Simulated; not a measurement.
# Cs2Cl4Cu2, PBE: a self-consistent calculation at fixed positions

Program: an electronic-structure code (development build), plane waves with its own PAW datasets. The cell is a known structure type with other elements put in, at an estimated volume. It was generated, and needn't be a real material.

## Input

Lengths are in Å, energies in eV and positions fractional. Keys for the starting density, mixing and convergence are left out.

```yaml
crystal:
  lattice:
    - [4.270038, 0.0, 0.0]
    - [2.135019, -9.372195, 0.0]
    - [0.0, 0.0, -5.550386]
  atoms:
    - { symbol: Cs, position: [0.583, 0.834, 0.75] }
    - { symbol: Cs, position: [0.417, 0.166, 0.25] }
    - { symbol: Cl, position: [0.2199, 0.5602, 0.75] }
    - { symbol: Cl, position: [0.7801, 0.4398, 0.25] }
    - { symbol: Cu, position: [0.8001, 0.3998, 0.75], spin: 1, spin_axis: [-0.84425, -0.30483, -0.44082] }
    - { symbol: Cu, position: [0.1999, 0.6002, 0.25], spin: 1, spin_axis: [0.14434, -0.84823, -0.50958] }
    - { symbol: Cl, position: [0.9295, 0.141, 0.75] }
    - { symbol: Cl, position: [0.0705, 0.859, 0.25] }
kpoints:
  mp_grid: { grid: [4, 2, 3], shift: [0.5, 0.0, 0.0] }
magnetization:
  noncollinear: true
  spin_orbit: false
scf:
  occupations: { method: fermi_dirac }
hamiltonian:
  pseudopotentials: { kind: paw }
  xc: pbe
basis:
  ecutwfc: 420
```

## Result

- Free energy: -28918.6897 eV per cell, -3614.8362 eV per atom (its zero depends on the PAW datasets)
- Energy extrapolated to zero smearing: -28918.6896 eV per cell
- Valence electrons: 84
- k-points at the start of the run: 8
- Spin: spinor wavefunctions, with every site's spin moment under 0.01 μB

Electrons near each atom are the smooth valence density's integral over a sphere (radii in Å: Cs 1.40, Cl 1.28, Cu 1.40). The spheres may overlap, only waves up to 11 Å⁻¹ are summed, and the values aren't ionic charges.

| Atom | Electrons |
|---|---|
| Cs 1 | 6.70 |
| Cs 2 | 6.70 |
| Cl 3 | 6.18 |
| Cl 4 | 6.18 |
| Cu 5 | 18.11 |
| Cu 6 | 18.11 |
| Cl 7 | 6.22 |
| Cl 8 | 6.22 |

Long-wave Fourier components of the smooth valence density, as its integral over the cell times exp(-iG·r), in electrons:

| h k l | d, Å | Re | Im |
|---|---|---|---|
| 0 1 0 | 9.372 | -25.7 | 0.00 |
| 0 1 1 | 4.776 | 14.7 | 0.00 |
| 0 1 -1 | 4.776 | -14.7 | 0.00 |
| 0 2 0 | 4.686 | 10.5 | 0.00 |
| 1 0 0 | 4.163 | 12.5 | 0.00 |
| 1 1 0 | 4.163 | 12.5 | 0.00 |
| 0 2 1 | 3.581 | -22.2 | 0.00 |
| 0 2 -1 | 3.581 | 22.2 | 0.00 |
| 1 2 0 | 3.525 | -27.8 | 0.00 |
| 1 -1 0 | 3.525 | -27.8 | 0.00 |
| 1 0 1 | 3.330 | -28.1 | 0.00 |
| 1 0 -1 | 3.330 | 28.1 | 0.00 |
| 1 1 1 | 3.330 | 28.1 | 0.00 |
| 1 1 -1 | 3.330 | -28.1 | 0.00 |

This state isn't known to be the ground state.
